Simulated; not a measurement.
# Ba2YCu4O8, PBE +U: a self-consistent calculation at fixed positions

Program: an electronic-structure code (development build), plane waves with its own PAW datasets. The cell matches entry 1559344 of the Crystallography Open Database, at 1.032 times its volume per atom.

## Input

Lengths are in Å, energies in eV and positions fractional. Keys for the starting density, mixing and convergence are left out.

```yaml
crystal:
  lattice:
    - [-3.87506679, 0.0, 0.0]
    - [0.0, -1.95471548, 13.72040471]
    - [0.0, 1.95471548, 13.72040471]
  atoms:
    - { symbol: Ba, position: [0.5, 0.6367, 0.6367] }
    - { symbol: Ba, position: [0.5, 0.3633, 0.3633] }
    - { symbol: "Y", position: [0.5, 0.5, 0.5] }
    - { symbol: Cu, position: [0.0, 0.2123, 0.2123], spin: 1.0 }
    - { symbol: Cu, position: [0.0, 0.7877, 0.7877], spin: 1.0 }
    - { symbol: Cu, position: [0.0, 0.0613, 0.0613], spin: 1.0 }
    - { symbol: Cu, position: [0.0, 0.9387, 0.9387], spin: -1.0 }
    - { symbol: O, position: [0.0, 0.1447, 0.1447] }
    - { symbol: O, position: [0.0, 0.8553, 0.8553] }
    - { symbol: O, position: [0.5, 0.0526, 0.0526] }
    - { symbol: O, position: [0.5, 0.9474, 0.9474] }
    - { symbol: O, position: [0.0, 0.5537, 0.5537] }
    - { symbol: O, position: [0.0, 0.4463, 0.4463] }
    - { symbol: O, position: [0.0, 0.7194, 0.7194] }
    - { symbol: O, position: [0.0, 0.2806, 0.2806] }
kpoints:
  mp_grid: { grid: [5, 5, 5], shift: [0.0, 0.0, 0.0] }
magnetization:
  spin_polarized: true
scf:
  occupations: { method: cold, width: 0.1663 }
hamiltonian:
  pseudopotentials: { kind: paw }
  xc: pbe
  hubbard:
    projectors: all-electron-ortho-atomic
    sites: [{ species: Cu, l: d, u_eff: 4.74 }]
basis:
  ecutwfc: 420
```

## Result

- Free energy: -46788.7149 eV per cell, -3119.2477 eV per atom (its zero depends on the PAW datasets)
- Energy extrapolated to zero smearing: -46788.7197 eV per cell
- Valence electrons: 155
- k-points at the start of the run: 27
- Spin: collinear
- Total spin moment of the cell: about 0.5 μB

Electrons near each atom are the smooth valence density's integral over a sphere (radii in Å: Ba 1.40, Y 1.40, Cu 1.40, O 0.95). The spheres may overlap, only waves up to 11 Å⁻¹ are summed, and the values aren't ionic charges. The spin moments are the program's own, from other spheres that don't overlap.

| Atom | Electrons | Spin moment, μB |
|---|---|---|
| Ba 1 | 7.38 | 0.00 |
| Ba 2 | 7.38 | 0.00 |
| Y 3 | 8.89 | 0.00 |
| Cu 4 | 19.32 | 0.17 |
| Cu 5 | 19.32 | 0.16 |
| Cu 6 | 19.09 | 0.08 |
| Cu 7 | 19.09 | -0.06 |
| O 8 | 5.62 | 0.02 |
| O 9 | 5.62 | 0.02 |
| O 10 | 5.66 | 0.02 |
| O 11 | 5.66 | -0.02 |
| O 12 | 5.65 | 0.03 |
| O 13 | 5.65 | -0.02 |
| O 14 | 5.61 | 0.02 |
| O 15 | 5.61 | 0.01 |

Long-wave Fourier components of the smooth valence density, as its integral over the cell times exp(-iG·r), in electrons:

| h k l | d, Å | Re | Im |
|---|---|---|---|
| 0 1 1 | 13.720 | 6.04 | 0.00 |
| 0 2 2 | 6.860 | 19.4 | 0.00 |
| 0 3 3 | 4.574 | -20.7 | 0.00 |
| 1 0 0 | 3.875 | 67.2 | 0.00 |
| 0 0 1 | 3.870 | 28.0 | 0.00 |
| 0 1 0 | 3.870 | 28.0 | 0.00 |
| 1 1 1 | 3.729 | -22.3 | 0.00 |
| 1 -1 -1 | 3.729 | -22.3 | 0.00 |
| 0 1 2 | 3.595 | -9.82 | 0.00 |
| 0 2 1 | 3.595 | -9.82 | 0.00 |
| 0 4 4 | 3.430 | -38.5 | 0.00 |
| 1 2 2 | 3.374 | 18.7 | 0.00 |
| 1 -2 -2 | 3.374 | 18.7 | 0.00 |
| 0 3 2 | 3.184 | 5.76 | 0.00 |

This state isn't known to be the ground state.
